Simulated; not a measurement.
# ThIr2, PBE: a self-consistent calculation at fixed positions

Program: an electronic-structure code (development build), plane waves with its own PAW datasets. The cell is a known structure type with other elements put in, at an estimated volume. It was generated, and needn't be a real material.

## Input

Lengths are in Å, energies in eV and positions fractional. Keys for the starting density, mixing and convergence are left out.

```yaml
crystal:
  lattice:
    - [0.0, 3.08092, 3.08092]
    - [3.08092, 0.0, 3.08092]
    - [3.08092, 3.08092, 0.0]
  atoms:
    - { symbol: Th, position: [0.0, 0.0, 0.0] }
    - { symbol: Ir, position: [0.25, 0.25, 0.25] }
    - { symbol: Ir, position: [0.75, 0.75, 0.75] }
kpoints:
  mp_grid: { grid: [5, 5, 5], shift: [0.0, 0.0, 0.0] }
magnetization:
  spin_polarized: false
scf:
  occupations: { method: fermi_dirac }
  lower_state_search: "off"
hamiltonian:
  pseudopotentials: { kind: paw }
  xc: pbe
basis:
  ecutwfc: 420
```

## Result

- Free energy: -37103.1689 eV per cell, -12367.7230 eV per atom (its zero depends on the PAW datasets)
- Energy extrapolated to zero smearing: -37103.1560 eV per cell
- Valence electrons: 46
- k-points at the start of the run: 10
- Spin: not polarised

Electrons near each atom are the smooth valence density's integral over a sphere (radii in Å: Th 1.40, Ir 1.40). The spheres may overlap, only waves up to 11 Å⁻¹ are summed, and the values aren't ionic charges.

| Atom | Electrons |
|---|---|
| Th 1 | 9.31 |
| Ir 2 | 16.29 |
| Ir 3 | 16.29 |

Long-wave Fourier components of the smooth valence density, as its integral over the cell times exp(-iG·r), in electrons:

| h k l | d, Å | Re | Im |
|---|---|---|---|
| 0 0 1 | 3.558 | 5.28 | 0.00 |
| 0 1 0 | 3.558 | 5.28 | 0.00 |
| 1 0 0 | 3.558 | 5.28 | 0.00 |
| 1 1 1 | 3.558 | 5.28 | 0.00 |
| 0 1 1 | 3.081 | -16.4 | 0.00 |
| 1 0 1 | 3.081 | -16.4 | 0.00 |
| 1 1 0 | 3.081 | -16.4 | 0.00 |
| 0 1 -1 | 2.179 | 14.8 | 0.00 |
| 1 0 -1 | 2.179 | 14.8 | 0.00 |
| 1 1 2 | 2.179 | 14.8 | 0.00 |
| 1 2 1 | 2.179 | 14.8 | 0.00 |
| 1 -1 0 | 2.179 | 14.8 | 0.00 |
| 2 1 1 | 2.179 | 14.8 | 0.00 |
| 0 1 2 | 1.858 | 0.53 | 0.00 |

This state isn't known to be the ground state.
